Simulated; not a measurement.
# Sb2InAg2, PBEsol: a self-consistent calculation at fixed positions

Program: an electronic-structure code (development build), plane waves with its own PAW datasets. The cell is a known structure type with other elements put in, at an estimated volume. It was generated, and needn't be a real material.

## Input

Lengths are in Å, energies in eV and positions fractional. Keys for the starting density, mixing and convergence are left out.

```yaml
crystal:
  lattice:
    - [4.827979, 0.0, 0.0]
    - [-2.413989, 4.181154, 0.0]
    - [0.0, 0.0, 7.828594]
  atoms:
    - { symbol: Sb, position: [0.6667, 0.3333, 0.24529] }
    - { symbol: Sb, position: [0.3333, 0.6667, 0.75471] }
    - { symbol: In, position: [0.0, 0.0, 0.0] }
    - { symbol: Ag, position: [0.6667, 0.3333, 0.6317] }
    - { symbol: Ag, position: [0.3333, 0.6667, 0.3683] }
kpoints:
  mp_grid: { grid: [4, 4, 3], shift: [0.0, 0.0, 0.5] }
magnetization:
  spin_polarized: false
scf:
  occupations: { method: fermi_dirac }
  lower_state_search: "off"
hamiltonian:
  pseudopotentials: { kind: paw }
  xc: pbesol
basis:
  ecutwfc: 420
```

## Result

- Free energy: -33384.3389 eV per cell, -6676.8678 eV per atom (its zero depends on the PAW datasets)
- Energy extrapolated to zero smearing: -33384.2781 eV per cell
- Valence electrons: 81
- k-points at the start of the run: 17
- Spin: not polarised

Electrons near each atom are the smooth valence density's integral over a sphere (radii in Å: Sb 1.40, In 1.40, Ag 1.40). The spheres may overlap, only waves up to 11 Å⁻¹ are summed, and the values aren't ionic charges.

| Atom | Electrons |
|---|---|
| Sb 1 | 12.95 |
| Sb 2 | 12.95 |
| In 3 | 11.23 |
| Ag 4 | 17.90 |
| Ag 5 | 17.90 |

Long-wave Fourier components of the smooth valence density, as its integral over the cell times exp(-iG·r), in electrons:

| h k l | d, Å | Re | Im |
|---|---|---|---|
| 0 0 1 | 7.829 | -11.5 | 0.00 |
| 0 1 0 | 4.181 | -16.8 | 0.00 |
| 1 0 0 | 4.181 | -16.8 | 0.00 |
| 1 -1 0 | 4.181 | -16.8 | 0.00 |
| 0 0 2 | 3.914 | -14.6 | 0.00 |
| 0 1 1 | 3.688 | 18.6 | 0.00 |
| 0 1 -1 | 3.688 | 17.6 | 0.00 |
| 1 0 1 | 3.688 | 17.6 | 0.00 |
| 1 0 -1 | 3.688 | 18.6 | 0.00 |
| 1 -1 1 | 3.688 | 18.6 | 0.00 |
| 1 -1 -1 | 3.688 | 17.6 | 0.00 |
| 0 1 2 | 2.857 | -5.16 | 0.00 |
| 0 1 -2 | 2.857 | 38.5 | 0.00 |
| 1 0 2 | 2.857 | 38.5 | 0.00 |

This state isn't known to be the ground state.
